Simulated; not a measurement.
# Ba2Sb2Li2, PBE: a self-consistent calculation at fixed positions

Program: an electronic-structure code (development build), plane waves with its own PAW datasets. The cell is strained, with displaced atoms. It was generated, and needn't be a real material. It carries a charge of +1 e.

## Input

Lengths are in Å, energies in eV and positions fractional. Keys for the starting density, mixing and convergence are left out.

```yaml
crystal:
  lattice:
    - [5.090131, 0.115031, -0.003259]
    - [-2.445446, 4.265779, 0.008864]
    - [-0.005997, 0.015373, 8.990248]
  atoms:
    - { symbol: Ba, position: [0.00209, 0.966928, 0.97652], spin: 0.1667 }
    - { symbol: Ba, position: [0.000765, 0.043576, 0.493507], spin: 0.1667 }
    - { symbol: Sb, position: [0.6566, 0.339118, 0.234205], spin: 0.1667 }
    - { symbol: Sb, position: [0.320905, 0.66255, 0.76355], spin: 0.1667 }
    - { symbol: Li, position: [0.328766, 0.691239, 0.262486], spin: 0.1667 }
    - { symbol: Li, position: [0.690279, 0.330354, 0.755527], spin: 0.1667 }
kpoints:
  mp_grid: { grid: [4, 4, 2], shift: [0.5, 0.5, 0.0] }
magnetization:
  spin_polarized: true
scf:
  occupations: { method: fermi_dirac, width: 0.0711 }
hamiltonian:
  pseudopotentials: { kind: paw }
  xc: pbe
basis:
  ecutwfc: 420
total_charge: 1.0
```

## Result

- Free energy: -25288.9203 eV per cell, -4214.8200 eV per atom (its zero depends on the PAW datasets)
- Energy extrapolated to zero smearing: -25288.8659 eV per cell
- Valence electrons: 55
- k-points at the start of the run: 16
- Spin: collinear, with every site's spin moment under 0.01 μB

Electrons near each atom are the smooth valence density's integral over a sphere (radii in Å: Ba 1.40, Sb 1.40, Li 1.40). The spheres may overlap, only waves up to 11 Å⁻¹ are summed, and the values aren't ionic charges.

| Atom | Electrons |
|---|---|
| Ba 1 | 7.32 |
| Ba 2 | 7.29 |
| Sb 3 | 13.04 |
| Sb 4 | 13.09 |
| Li 5 | 2.51 |
| Li 6 | 2.53 |

Long-wave Fourier components of the smooth valence density, as the integral over the cell of the density times exp(-iG·r), in electrons:

| h k l | d, Å | Re | Im |
|---|---|---|---|
| 0 0 1 | 8.990 | 2.42 | 0.94 |
| 0 0 2 | 4.495 | -16.1 | 2.35 |
| 1 0 0 | 4.473 | -1.72 | -0.83 |
| 0 1 0 | 4.320 | -2.98 | -0.15 |
| 1 -1 0 | 4.298 | -2.86 | -0.58 |
| 1 0 1 | 4.006 | 14.2 | 2.33 |
| 1 0 -1 | 4.004 | -16.1 | -1.88 |
| 0 1 1 | 3.899 | -15.7 | 2.38 |
| 0 1 -1 | 3.889 | 13.7 | 1.72 |
| 1 -1 -1 | 3.882 | 14.5 | -1.86 |
| 1 -1 1 | 3.873 | -16.2 | -3.66 |
| 1 0 2 | 3.172 | 21.0 | 2.07 |
| 1 0 -2 | 3.170 | 14.8 | -1.02 |
| 0 1 2 | 3.120 | 14.9 | 0.89 |

This state isn't known to be the ground state.
